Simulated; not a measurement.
# Dy2Rh4, PBE: a self-consistent calculation at fixed positions

Program: an electronic-structure code (development build), plane waves with its own PAW datasets. The cell matches entry 1524819 of the Crystallography Open Database, at 1.036 times its volume per atom.

## Input

Lengths are in Å, energies in eV and positions fractional. Keys for the starting density, mixing and convergence are left out.

```yaml
crystal:
  lattice:
    - [0.0, 3.76758585, 3.76758585]
    - [3.76758585, 0.0, 3.76758585]
    - [3.76758585, 3.76758585, 0.0]
  atoms:
    - { symbol: Dy, position: [0.0, 0.0, 0.0] }
    - { symbol: Dy, position: [0.25, 0.25, 0.25] }
    - { symbol: Rh, position: [0.625, 0.625, 0.625] }
    - { symbol: Rh, position: [0.125, 0.625, 0.625] }
    - { symbol: Rh, position: [0.625, 0.625, 0.125] }
    - { symbol: Rh, position: [0.625, 0.125, 0.625] }
kpoints:
  mp_grid: { grid: [4, 4, 4], shift: [0.0, 0.0, 0.0] }
magnetization:
  spin_polarized: true
scf:
  occupations: { method: fermi_dirac }
hamiltonian:
  pseudopotentials: { kind: paw }
  xc: pbe
basis:
  ecutwfc: 420
```

## Result

- Free energy: -46826.3415 eV per cell, -7804.3903 eV per atom (its zero depends on the PAW datasets)
- Energy extrapolated to zero smearing: -46826.1182 eV per cell
- Valence electrons: 108
- k-points at the start of the run: 36 (the crystal's symmetry wasn't imposed)
- Spin: collinear
- Total spin moment of the cell: about 9.7 μB

Electrons near each atom are the smooth valence density's integral over a sphere (radii in Å: Dy 1.40, Rh 1.40). The spheres may overlap, only waves up to 11 Å⁻¹ are summed, and the values aren't ionic charges. The spin moments are the program's own, from other spheres that don't overlap.

| Atom | Electrons | Spin moment, μB |
|---|---|---|
| Dy 1 | 17.88 | 4.76 |
| Dy 2 | 17.88 | 4.76 |
| Rh 3 | 16.39 | 0.02 |
| Rh 4 | 16.39 | 0.02 |
| Rh 5 | 16.39 | 0.02 |
| Rh 6 | 16.39 | 0.03 |

Long-wave Fourier components of the smooth valence density, as its integral over the cell times exp(-iG·r), in electrons:

| h k l | d, Å | Re | Im |
|---|---|---|---|
| 0 1 0 | 4.350 | -3.57 | 3.57 |
| 1 0 0 | 4.350 | -3.57 | 3.57 |
| 0 0 1 | 4.350 | -3.57 | 3.57 |
| 1 1 1 | 4.350 | -3.57 | -3.57 |
| 0 1 -1 | 2.664 | 22.8 | 0.00 |
| 1 0 -1 | 2.664 | 22.8 | 0.00 |
| 1 2 1 | 2.664 | 22.8 | 0.00 |
| 1 -1 0 | 2.664 | 22.8 | 0.00 |
| 2 1 1 | 2.664 | 22.8 | 0.00 |
| 1 1 2 | 2.664 | 22.8 | 0.00 |
| 0 2 1 | 2.272 | 21.2 | 21.2 |
| 1 2 0 | 2.272 | 21.2 | 21.2 |
| 1 -1 1 | 2.272 | 21.2 | -21.2 |
| 1 -1 -1 | 2.272 | 21.2 | 21.2 |

This state isn't known to be the ground state. An open f shell has many self-consistent states, and a run often ends in a higher one.
